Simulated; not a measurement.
# V2Sb2Li2O10, a composed functional: a self-consistent calculation at fixed positions

Program: an electronic-structure code (development build), plane waves with its own PAW datasets. The cell is a known structure type with other elements put in, at an estimated volume. It was generated, and needn't be a real material.

## Input

Lengths are in Å, energies in eV and positions fractional. Keys for the starting density, mixing and convergence are left out.

```yaml
crystal:
  lattice:
    - [6.634589, 0.0, 0.0]
    - [0.0, 8.600396, 0.0]
    - [-3.08573, 0.0, 6.546535]
  atoms:
    - { symbol: V, position: [0.7464, 0.2617, 0.0285] }
    - { symbol: V, position: [0.2536, 0.7617, 0.9715] }
    - { symbol: Sb, position: [0.2495, 0.4344, 0.2487] }
    - { symbol: Sb, position: [0.7505, 0.9344, 0.7513] }
    - { symbol: Li, position: [0.2473, 0.4129, 0.7167] }
    - { symbol: Li, position: [0.7527, 0.9129, 0.2833] }
    - { symbol: O, position: [0.7486, 0.1793, 0.7472] }
    - { symbol: O, position: [0.2514, 0.6793, 0.2528] }
    - { symbol: O, position: [0.8479, 0.0392, 0.1301] }
    - { symbol: O, position: [0.1521, 0.5392, 0.8699] }
    - { symbol: O, position: [0.0612, 0.3282, 0.0919] }
    - { symbol: O, position: [0.9388, 0.8282, 0.9081] }
    - { symbol: O, position: [0.6439, 0.463, 0.8664] }
    - { symbol: O, position: [0.3561, 0.963, 0.1336] }
    - { symbol: O, position: [0.4282, 0.1793, 0.8994] }
    - { symbol: O, position: [0.5718, 0.6793, 0.1006] }
kpoints:
  mp_grid: { grid: [3, 2, 3], shift: [0.5, 0.5, 0.0] }
magnetization:
  spin_polarized: false
scf:
  occupations: { method: fermi_dirac }
  lower_state_search: "off"
hamiltonian:
  pseudopotentials: { kind: paw }
  xc: { exchange: r2scan, correlation: pbesol }
basis:
  ecutwfc: 500
```

## Result

- Free energy: -24946.8442 eV per cell, -1559.1778 eV per atom (its zero depends on the PAW datasets)
- Energy extrapolated to zero smearing: -24946.6730 eV per cell
- Valence electrons: 122
- k-points at the start of the run: 5
- Spin: not polarised

Electrons near each atom are the smooth valence density's integral over a sphere (radii in Å: V 1.40, Sb 1.40, Li 1.40, O 0.95). The spheres may overlap, only waves up to 11 Å⁻¹ are summed, and the values aren't ionic charges.

| Atom | Electrons |
|---|---|
| V 1 | 12.05 |
| V 2 | 12.05 |
| Sb 3 | 14.14 |
| Sb 4 | 14.14 |
| Li 5 | 2.80 |
| Li 6 | 2.80 |
| O 7 | 5.51 |
| O 8 | 5.51 |
| O 9 | 5.53 |
| O 10 | 5.53 |
| O 11 | 6.06 |
| O 12 | 6.06 |
| O 13 | 5.38 |
| O 14 | 5.38 |
| O 15 | 5.38 |
| O 16 | 5.38 |

Long-wave Fourier components of the smooth valence density, as its integral over the cell times exp(-iG·r), in electrons:

| h k l | d, Å | Re | Im |
|---|---|---|---|
| 0 0 1 | 6.546 | 56.0 | 0.00 |
| 1 0 0 | 6.001 | -0.94 | 0.00 |
| 1 0 -1 | 5.833 | 27.2 | 0.00 |
| 0 1 1 | 5.209 | -0.05 | 12.4 |
| 0 1 -1 | 5.209 | 0.05 | -12.4 |
| 1 1 0 | 4.922 | 15.1 | 28.6 |
| 1 -1 0 | 4.922 | -15.1 | 28.6 |
| 1 1 -1 | 4.827 | 29.1 | -2.10 |
| 1 -1 -1 | 4.827 | -29.1 | -2.10 |
| 0 2 0 | 4.300 | -2.91 | 14.3 |
| 1 0 1 | 3.706 | -22.3 | 0.00 |
| 0 2 1 | 3.594 | -15.5 | 2.53 |
| 0 2 -1 | 3.594 | -15.5 | 2.53 |
| 1 0 -2 | 3.588 | -5.57 | 0.00 |

This state isn't known to be the ground state.
